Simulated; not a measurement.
# Bi2I2, r2SCAN: a self-consistent calculation at fixed positions

Program: an electronic-structure code (development build), plane waves with its own PAW datasets. The cell is a known structure type with other elements put in, then strained and with its atoms displaced. It was generated, and needn't be a real material.

## Input

Lengths are in Å, energies in eV and positions fractional. Keys for the starting density, mixing and convergence are left out.

```yaml
crystal:
  lattice:
    - [4.936049, 0.016232, 0.077477]
    - [2.446222, -6.586286, -0.05109]
    - [-0.080087, -0.069131, -5.033823]
  atoms:
    - { symbol: Bi, position: [0.425217, 0.190011, 0.769995] }
    - { symbol: Bi, position: [0.569916, 0.805059, 0.246143] }
    - { symbol: I, position: [0.127127, 0.718079, 0.723474] }
    - { symbol: I, position: [0.848403, 0.266934, 0.255898] }
kpoints:
  mp_grid: { grid: [4, 3, 4], shift: [0.5, 0.5, 0.5] }
magnetization:
  spin_polarized: false
scf:
  occupations: { method: fermi_dirac }
  lower_state_search: "off"
hamiltonian:
  pseudopotentials: { kind: paw }
  xc: r2scan
basis:
  ecutwfc: 500
```

## Result

- Free energy: -39877.4365 eV per cell, -9969.3591 eV per atom (its zero depends on the PAW datasets)
- Energy extrapolated to zero smearing: -39877.3667 eV per cell
- Valence electrons: 64
- k-points at the start of the run: 24
- Spin: not polarised

Electrons near each atom are the smooth valence density's integral over a sphere (radii in Å: Bi 1.40, I 1.40). The spheres may overlap, only waves up to 11 Å⁻¹ are summed, and the values aren't ionic charges.

| Atom | Electrons |
|---|---|
| Bi 1 | 12.59 |
| Bi 2 | 12.59 |
| I 3 | 15.00 |
| I 4 | 15.01 |

Long-wave Fourier components of the smooth valence density, as the integral over the cell of the density times exp(-iG·r), in electrons:

| h k l | d, Å | Re | Im |
|---|---|---|---|
| 0 1 0 | 6.593 | 4.46 | -0.07 |
| 0 0 1 | 5.031 | -1.08 | -0.27 |
| 1 0 0 | 4.630 | -2.81 | 1.01 |
| 1 1 0 | 4.612 | 1.41 | 1.67 |
| 0 1 1 | 4.053 | -4.64 | -3.38 |
| 0 1 -1 | 3.948 | 6.67 | -1.63 |
| 1 0 -1 | 3.475 | -27.9 | -0.83 |
| 1 1 -1 | 3.434 | 26.4 | 1.80 |
| 1 1 1 | 3.366 | -30.7 | -3.14 |
| 1 0 1 | 3.342 | 21.7 | 1.95 |
| 0 2 0 | 3.296 | -33.4 | -2.35 |
| 1 -1 0 | 3.292 | -17.1 | -0.57 |
| 1 2 0 | 3.272 | -11.5 | -2.82 |
| 1 -1 -1 | 2.808 | -22.5 | -0.44 |

This state isn't known to be the ground state.
